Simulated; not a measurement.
# Ni2Sb2, a composed functional: a self-consistent calculation at fixed positions

Program: an electronic-structure code (development build), plane waves with its own PAW datasets. The cell is a known structure type with other elements put in, then strained and with its atoms displaced. It was generated, and needn't be a real material.

## Input

Lengths are in Å, energies in eV and positions fractional. Keys for the starting density, mixing and convergence are left out.

```yaml
crystal:
  lattice:
    - [2.014022, 3.492721, 0.009109]
    - [-1.997645, 3.483266, -0.007872]
    - [0.023289, 0.000979, 5.501779]
  atoms:
    - { symbol: Ni, position: [0.007651, 0.992484, 0.992314], spin: 2.0 }
    - { symbol: Ni, position: [0.983249, 0.030138, 0.507314], spin: 2.0 }
    - { symbol: Sb, position: [0.324218, 0.312379, 0.27258] }
    - { symbol: Sb, position: [0.649407, 0.667333, 0.764159] }
kpoints:
  mp_grid: { grid: [5, 5, 3], shift: [0, 0, 0] }
magnetization:
  spin_polarized: true
scf:
  occupations: { method: fermi_dirac }
hamiltonian:
  pseudopotentials: { kind: paw }
  xc:
    exchange: hjs_pbesol
    correlation: pbesol
    exx: { coeff: 0.217, omega: 0.21 }
basis:
  ecutwfc: 420
```

## Result

- Free energy: -24483.8997 eV per cell, -6120.9749 eV per atom (its zero depends on the PAW datasets)
- Energy extrapolated to zero smearing: -24483.8679 eV per cell
- Valence electrons: 66
- k-points at the start of the run: 38
- Spin: collinear
- Total spin moment of the cell: about -0.1 μB

Electrons near each atom are the smooth valence density's integral over a sphere (radii in Å: Ni 1.38, Sb 1.40). The spheres may overlap, only waves up to 11 Å⁻¹ are summed, and the values aren't ionic charges. The spin moments are the program's own, from other spheres that don't overlap.

| Atom | Electrons | Spin moment, μB |
|---|---|---|
| Ni 1 | 17.62 | -0.12 |
| Ni 2 | 17.68 | -0.06 |
| Sb 3 | 13.04 | 0.00 |
| Sb 4 | 13.09 | 0.00 |

Long-wave Fourier components of the smooth valence density, as its integral over the cell times exp(-iG·r), in electrons:

| h k l | d, Å | Re | Im |
|---|---|---|---|
| 0 0 1 | 5.502 | -0.66 | 1.63 |
| 1 1 0 | 3.488 | 18.6 | -2.81 |
| 1 0 0 | 3.485 | 18.8 | -0.03 |
| 0 1 0 | 3.470 | 20.2 | -2.62 |
| 1 0 1 | 2.954 | -14.6 | -0.33 |
| 1 1 1 | 2.946 | 15.0 | 2.87 |
| 1 1 -1 | 2.945 | -13.9 | -3.87 |
| 0 1 -1 | 2.945 | 15.7 | 4.76 |
| 1 0 -1 | 2.934 | 14.8 | -0.41 |
| 0 1 1 | 2.926 | -15.0 | 5.27 |
| 0 0 2 | 2.751 | 10.1 | 3.85 |
| 1 0 2 | 2.167 | 29.6 | -0.39 |
| 0 1 -2 | 2.163 | 27.1 | -0.23 |
| 1 1 2 | 2.160 | 28.4 | -1.43 |

This state isn't known to be the ground state.
